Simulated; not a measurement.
# YAu2, r2SCAN: a self-consistent calculation at fixed positions

Program: an electronic-structure code (development build), plane waves with its own PAW datasets. The cell is a known structure type with other elements put in, at an estimated volume. It was generated, and needn't be a real material.

## Input

Lengths are in Å, energies in eV and positions fractional. Keys for the starting density, mixing and convergence are left out.

```yaml
crystal:
  lattice:
    - [0.0, 3.665807, 0.0]
    - [3.665807, 0.0, 0.0]
    - [1.832904, 1.832904, -4.443568]
  atoms:
    - { symbol: "Y", position: [0.0, 0.0, 0.0] }
    - { symbol: Au, position: [0.333, 0.333, 0.334] }
    - { symbol: Au, position: [0.667, 0.667, 0.666] }
kpoints:
  mp_grid: { grid: [5, 5, 4], shift: [0.5, 0.5, 0.0] }
magnetization:
  spin_polarized: false
scf:
  occupations: { method: fermi_dirac }
  lower_state_search: "off"
hamiltonian:
  pseudopotentials: { kind: paw }
  xc: r2scan
basis:
  ecutwfc: 500
```

## Result

- Free energy: -30189.4396 eV per cell, -10063.1465 eV per atom (its zero depends on the PAW datasets)
- Energy extrapolated to zero smearing: -30189.4153 eV per cell
- Valence electrons: 49
- k-points at the start of the run: 33
- Spin: not polarised

Electrons near each atom are the smooth valence density's integral over a sphere (radii in Å: Y 1.40, Au 1.40). The spheres may overlap, only waves up to 11 Å⁻¹ are summed, and the values aren't ionic charges.

| Atom | Electrons |
|---|---|
| Y 1 | 8.95 |
| Au 2 | 17.97 |
| Au 3 | 17.97 |

Long-wave Fourier components of the smooth valence density, as its integral over the cell times exp(-iG·r), in electrons:

| h k l | d, Å | Re | Im |
|---|---|---|---|
| 0 0 1 | 4.444 | -7.73 | 0.00 |
| 0 1 0 | 3.389 | -6.97 | 0.00 |
| 0 1 1 | 3.389 | -6.97 | 0.00 |
| 1 0 0 | 3.389 | -6.97 | 0.00 |
| 1 0 1 | 3.389 | -6.97 | 0.00 |
| 1 -1 0 | 2.592 | 24.6 | 0.00 |
| 1 1 1 | 2.592 | 24.6 | 0.00 |
| 0 1 2 | 2.304 | 21.1 | 0.00 |
| 1 0 2 | 2.304 | 21.1 | 0.00 |
| 0 1 -1 | 2.304 | 21.1 | 0.00 |
| 1 0 -1 | 2.304 | 21.1 | 0.00 |
| 1 -1 1 | 2.239 | -4.89 | 0.00 |
| 1 -1 -1 | 2.239 | -4.89 | 0.00 |
| 1 1 0 | 2.239 | -4.88 | 0.00 |

This state isn't known to be the ground state.
